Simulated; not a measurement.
# O8Ag4Al4, r2SCAN: a self-consistent calculation at fixed positions

Program: an electronic-structure code (development build), plane waves with its own PAW datasets. The cell is strained, with displaced atoms. It was generated, and needn't be a real material.

## Input

Lengths are in Å, energies in eV and positions fractional. Keys for the starting density, mixing and convergence are left out.

```yaml
crystal:
  lattice:
    - [5.463775, 0.04458, 0.062922]
    - [0.057301, 7.139895, -0.004966]
    - [0.062279, -0.003824, 5.502881]
  atoms:
    - { symbol: O, position: [0.149121, 0.677525, 0.436057] }
    - { symbol: O, position: [0.870411, 0.323449, 0.948441] }
    - { symbol: O, position: [0.370716, 0.1675, 0.937461] }
    - { symbol: O, position: [0.618638, 0.818407, 0.443289] }
    - { symbol: O, position: [0.050927, 0.084997, 0.322163] }
    - { symbol: O, position: [0.961744, 0.919718, 0.802717] }
    - { symbol: O, position: [0.460753, 0.58092, 0.832544] }
    - { symbol: O, position: [0.531658, 0.426711, 0.325328] }
    - { symbol: Ag, position: [0.052748, 0.62675, 0.002864] }
    - { symbol: Ag, position: [0.942221, 0.37485, 0.49352] }
    - { symbol: Ag, position: [0.44297, 0.123166, 0.481692] }
    - { symbol: Ag, position: [0.573071, 0.867391, 0.004438] }
    - { symbol: Al, position: [0.079672, 0.111276, 0.004089] }
    - { symbol: Al, position: [0.948196, 0.867364, 0.469342] }
    - { symbol: Al, position: [0.440698, 0.628588, 0.4895] }
    - { symbol: Al, position: [0.543888, 0.369724, 0.002883] }
kpoints:
  mp_grid: { grid: [4, 3, 3], shift: [0.0, 0.0, 0.5] }
magnetization:
  spin_polarized: false
scf:
  occupations: { method: fermi_dirac }
  lower_state_search: "off"
hamiltonian:
  pseudopotentials: { kind: paw }
  xc: r2scan
basis:
  ecutwfc: 500
```

## Result

- Free energy: -37137.3205 eV per cell, -2321.0825 eV per atom (its zero depends on the PAW datasets)
- Energy extrapolated to zero smearing: -37137.3202 eV per cell
- Valence electrons: 136
- k-points at the start of the run: 19
- Spin: not polarised

Electrons near each atom are the smooth valence density's integral over a sphere (radii in Å: O 0.95, Ag 1.40, Al 1.40). The spheres may overlap, only waves up to 11 Å⁻¹ are summed, and the values aren't ionic charges.

| Atom | Electrons |
|---|---|
| O 1 | 5.89 |
| O 2 | 5.74 |
| O 3 | 5.86 |
| O 4 | 5.83 |
| O 5 | 5.81 |
| O 6 | 5.73 |
| O 7 | 5.74 |
| O 8 | 5.81 |
| Ag 9 | 17.90 |
| Ag 10 | 17.86 |
| Ag 11 | 17.90 |
| Ag 12 | 17.91 |
| Al 13 | 4.00 |
| Al 14 | 3.71 |
| Al 15 | 4.61 |
| Al 16 | 3.78 |

Long-wave Fourier components of the smooth valence density, as the integral over the cell of the density times exp(-iG·r), in electrons:

| h k l | d, Å | Re | Im |
|---|---|---|---|
| 0 1 0 | 7.139 | -0.26 | 1.37 |
| 0 0 1 | 5.502 | -0.14 | -3.86 |
| 1 0 0 | 5.462 | -0.32 | 0.23 |
| 1 1 0 | 4.372 | -26.4 | -0.98 |
| 0 1 -1 | 4.361 | 2.68 | 27.3 |
| 0 1 1 | 4.354 | -4.10 | 27.1 |
| 1 -1 0 | 4.305 | -24.0 | 0.71 |
| 1 0 1 | 3.921 | -0.32 | 3.68 |
| 1 0 -1 | 3.833 | 1.79 | 0.74 |
| 0 2 0 | 3.570 | -2.58 | -1.02 |
| 1 1 1 | 3.452 | -3.32 | 11.7 |
| 1 -1 1 | 3.422 | -0.05 | 10.2 |
| 1 1 -1 | 3.395 | 0.55 | 7.91 |
| 1 -1 -1 | 3.359 | 3.52 | 6.94 |

This state isn't known to be the ground state.
